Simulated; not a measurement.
# Ba2Ti2O6, r2SCAN: a self-consistent calculation at fixed positions

Program: an electronic-structure code (development build), plane waves with its own PAW datasets. The cell matches entry 9014774 of the Crystallography Open Database, at 1.027 times its volume per atom.

## Input

Lengths are in Å, energies in eV and positions fractional. Keys for the starting density, mixing and convergence are left out.

```yaml
crystal:
  lattice:
    - [-4.02515169, -2.8594718, 2.86602906]
    - [-4.02515169, 2.8594718, -2.86602906]
    - [0.0, 2.8594718, 2.86602906]
  atoms:
    - { symbol: Ba, position: [0.0, 0.0, 0.0] }
    - { symbol: Ba, position: [0.5, 0.5, 0.0] }
    - { symbol: Ti, position: [0.005, 0.495, 0.51] }
    - { symbol: Ti, position: [0.505, 0.995, 0.51] }
    - { symbol: O, position: [0.245, 0.755, 0.49] }
    - { symbol: O, position: [0.745, 0.255, 0.49] }
    - { symbol: O, position: [0.242, 0.258, 0.49] }
    - { symbol: O, position: [0.742, 0.758, 0.49] }
    - { symbol: O, position: [0.495, 0.005, 0.984] }
    - { symbol: O, position: [0.995, 0.505, 0.984] }
kpoints:
  mp_grid: { grid: [3, 3, 5], shift: [0.5, 0.5, 0.5] }
magnetization:
  spin_polarized: false
scf:
  occupations: { method: gaussian, width: 0.149 }
hamiltonian:
  pseudopotentials: { kind: paw }
  xc: r2scan
basis:
  ecutwfc: 500
```

## Result

- Free energy: -20367.5910 eV per cell, -2036.7591 eV per atom (its zero depends on the PAW datasets)
- Energy extrapolated to zero smearing: -20367.5910 eV per cell
- Valence electrons: 80
- k-points at the start of the run: 16
- Spin: not polarised

Electrons near each atom are the smooth valence density's integral over a sphere (radii in Å: Ba 1.40, Ti 1.40, O 0.95). The spheres may overlap, only waves up to 11 Å⁻¹ are summed, and the values aren't ionic charges.

| Atom | Electrons |
|---|---|
| Ba 1 | 7.42 |
| Ba 2 | 7.42 |
| Ti 3 | 11.58 |
| Ti 4 | 11.58 |
| O 5 | 5.72 |
| O 6 | 5.72 |
| O 7 | 5.73 |
| O 8 | 5.73 |
| O 9 | 5.73 |
| O 10 | 5.73 |

Long-wave Fourier components of the smooth valence density, as its integral over the cell times exp(-iG·r), in electrons:

| h k l | d, Å | Re | Im |
|---|---|---|---|
| 0 0 1 | 4.048 | -17.1 | 0.86 |
| 1 -1 0 | 4.048 | -17.1 | 0.86 |
| 1 1 0 | 4.025 | -17.0 | 0.00 |
| 1 -1 1 | 2.866 | 11.2 | -3.57 |
| 1 -1 -1 | 2.860 | 11.1 | 0.00 |
| 0 2 0 | 2.854 | 11.1 | 1.79 |
| 1 1 1 | 2.854 | 11.1 | -1.79 |
| 1 1 -1 | 2.854 | 11.1 | 1.79 |
| 2 0 0 | 2.854 | 11.1 | -1.79 |
| 0 2 -1 | 2.335 | 14.3 | -4.83 |
| 2 0 1 | 2.335 | 14.3 | 4.83 |
| 0 2 1 | 2.331 | 14.4 | 0.00 |
| 2 0 -1 | 2.331 | 14.4 | 0.00 |
| 0 0 2 | 2.024 | 29.9 | 1.63 |

This state isn't known to be the ground state.
